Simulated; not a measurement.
# Ti3O12Ca4, PBE: a self-consistent calculation at fixed positions

Program: an electronic-structure code (development build), plane waves with its own PAW datasets. The cell is a crystal's, with a point defect. It was generated, and needn't be a real material.

## Input

Lengths are in Å, energies in eV and positions fractional. Keys for the starting density, mixing and convergence are left out.

```yaml
crystal:
  lattice:
    - [3.8632272, 3.8632272, 0.0]
    - [-3.8632272, 3.8632272, 0.0]
    - [0.0, 0.0, 7.7264544]
  atoms:
    - { symbol: Ti, position: [0.0, 0.0, 0.5] }
    - { symbol: Ti, position: [0.5, 0.5, 0.0] }
    - { symbol: Ti, position: [0.5, 0.5, 0.5] }
    - { symbol: O, position: [0.25368741, 0.74631259, 0.0], spin: 0.6667 }
    - { symbol: O, position: [0.25, 0.75, 0.5] }
    - { symbol: O, position: [0.74631259, 0.25368741, 0.0], spin: 0.6667 }
    - { symbol: O, position: [0.75, 0.25, 0.5] }
    - { symbol: O, position: [0.25368741, 0.25368741, 0.0], spin: 0.6667 }
    - { symbol: O, position: [0.25, 0.25, 0.5] }
    - { symbol: O, position: [0.74631259, 0.74631259, 0.0], spin: 0.6667 }
    - { symbol: O, position: [0.75, 0.75, 0.5] }
    - { symbol: O, position: [0.0, 0.0, 0.25368741], spin: 0.6667 }
    - { symbol: O, position: [0.0, 0.0, 0.74631259], spin: 0.6667 }
    - { symbol: O, position: [0.5, 0.5, 0.25] }
    - { symbol: O, position: [0.5, 0.5, 0.75] }
    - { symbol: Ca, position: [0.5, 0.0, 0.25] }
    - { symbol: Ca, position: [0.5, 0.0, 0.75] }
    - { symbol: Ca, position: [0.0, 0.5, 0.25] }
    - { symbol: Ca, position: [0.0, 0.5, 0.75] }
kpoints:
  mp_grid: { grid: [4, 4, 3], shift: [0.0, 0.0, 0.0] }
magnetization:
  spin_polarized: true
scf:
  occupations: { method: gaussian, width: 0.0649 }
hamiltonian:
  pseudopotentials: { kind: paw }
  xc: pbe
basis:
  ecutwfc: 420
```

## Result

- Free energy: -21592.6407 eV per cell, -1136.4548 eV per atom (its zero depends on the PAW datasets)
- Energy extrapolated to zero smearing: -21592.6330 eV per cell
- Valence electrons: 148
- k-points at the start of the run: 12
- Spin: collinear
- Total spin moment of the cell: about 4.0 μB

Electrons near each atom are the smooth valence density's integral over a sphere (radii in Å: Ti 1.40, O 0.95, Ca 1.40). The spheres may overlap, only waves up to 11 Å⁻¹ are summed, and the values aren't ionic charges. The spin moments are the program's own, from other spheres that don't overlap.

| Atom | Electrons | Spin moment, μB |
|---|---|---|
| Ti 1 | 12.38 | -0.04 |
| Ti 2 | 12.50 | -0.07 |
| Ti 3 | 12.28 | -0.02 |
| O 4 | 5.50 | 0.56 |
| O 5 | 5.73 | 0.08 |
| O 6 | 5.50 | 0.56 |
| O 7 | 5.73 | 0.08 |
| O 8 | 5.50 | 0.56 |
| O 9 | 5.73 | 0.08 |
| O 10 | 5.50 | 0.56 |
| O 11 | 5.73 | 0.08 |
| O 12 | 5.51 | 0.48 |
| O 13 | 5.51 | 0.48 |
| O 14 | 5.72 | 0.13 |
| O 15 | 5.72 | 0.13 |
| Ca 16 | 8.33 | -0.01 |
| Ca 17 | 8.33 | -0.01 |
| Ca 18 | 8.33 | -0.01 |
| Ca 19 | 8.33 | -0.01 |

Long-wave Fourier components of the smooth valence density, as its integral over the cell times exp(-iG·r), in electrons:

| h k l | d, Å | Re | Im |
|---|---|---|---|
| 0 0 1 | 7.726 | -11.1 | 0.00 |
| 0 1 0 | 5.463 | -10.4 | 0.00 |
| 1 0 0 | 5.463 | -10.4 | 0.00 |
| 0 1 1 | 4.461 | -9.83 | 0.00 |
| 0 1 -1 | 4.461 | -9.83 | 0.00 |
| 1 0 1 | 4.461 | -9.83 | 0.00 |
| 1 0 -1 | 4.461 | -9.83 | 0.00 |
| 1 1 0 | 3.863 | 19.2 | 0.00 |
| 0 0 2 | 3.863 | 19.1 | 0.00 |
| 1 -1 0 | 3.863 | 19.2 | 0.00 |
| 1 1 1 | 3.455 | -8.07 | 0.00 |
| 1 1 -1 | 3.455 | -8.07 | 0.00 |
| 1 -1 1 | 3.455 | -8.07 | 0.00 |
| 1 -1 -1 | 3.455 | -8.07 | 0.00 |

This state isn't known to be the ground state.
